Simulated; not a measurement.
# CsClO3, PBE: a self-consistent calculation at fixed positions

Program: an electronic-structure code (development build), plane waves with its own PAW datasets. The cell is strained, with displaced atoms. It was generated, and needn't be a real material.

## Input

Lengths are in Å, energies in eV and positions fractional. Keys for the starting density, mixing and convergence are left out.

```yaml
crystal:
  lattice:
    - [3.138501, 1.778405, 2.653119]
    - [-3.164474, 1.735276, 2.712511]
    - [-0.050337, -3.706469, 2.812757]
  atoms:
    - { symbol: Cs, position: [0.000437, 0.98468, 0.995931] }
    - { symbol: Cl, position: [0.446384, 0.474091, 0.47451] }
    - { symbol: O, position: [0.517467, 0.176081, 0.509622] }
    - { symbol: O, position: [0.542715, 0.515368, 0.176301] }
    - { symbol: O, position: [0.160301, 0.509294, 0.521] }
kpoints:
  mp_grid: { grid: [4, 4, 4], shift: [0.0, 0.5, 0.0] }
magnetization:
  spin_polarized: false
scf:
  occupations: { method: fermi_dirac }
  lower_state_search: "off"
hamiltonian:
  pseudopotentials: { kind: paw }
  xc: pbe
basis:
  ecutwfc: 420
```

## Result

- Free energy: -8446.5140 eV per cell, -1689.3028 eV per atom (its zero depends on the PAW datasets)
- Energy extrapolated to zero smearing: -8446.5140 eV per cell
- Valence electrons: 34
- k-points at the start of the run: 32
- Spin: not polarised

Electrons near each atom are the smooth valence density's integral over a sphere (radii in Å: Cs 1.40, Cl 1.28, O 0.95). The spheres may overlap, only waves up to 11 Å⁻¹ are summed, and the values aren't ionic charges.

| Atom | Electrons |
|---|---|
| Cs 1 | 6.70 |
| Cl 2 | 10.91 |
| O 3 | 6.13 |
| O 4 | 6.01 |
| O 5 | 6.27 |

Long-wave Fourier components of the smooth valence density, as the integral over the cell of the density times exp(-iG·r), in electrons:

| h k l | d, Å | Re | Im |
|---|---|---|---|
| 0 0 1 | 4.641 | -7.62 | -4.36 |
| 0 1 0 | 4.505 | -7.64 | -4.13 |
| 1 0 0 | 4.475 | -6.90 | -3.95 |
| 0 1 1 | 3.341 | 8.15 | 9.40 |
| 1 0 1 | 3.276 | 8.46 | 9.70 |
| 1 1 0 | 3.199 | 6.91 | 8.55 |
| 1 0 -1 | 3.169 | 5.24 | 0.37 |
| 1 -1 0 | 3.151 | 5.98 | -0.66 |
| 0 1 -1 | 3.134 | 6.44 | 0.65 |
| 1 1 1 | 2.724 | 3.35 | -13.2 |
| 1 -1 -1 | 2.633 | 6.81 | 3.47 |
| 1 -1 1 | 2.581 | 5.10 | -5.05 |
| 1 1 -1 | 2.553 | 6.57 | -4.78 |
| 0 0 2 | 2.321 | 8.29 | -3.84 |

This state isn't known to be the ground state.
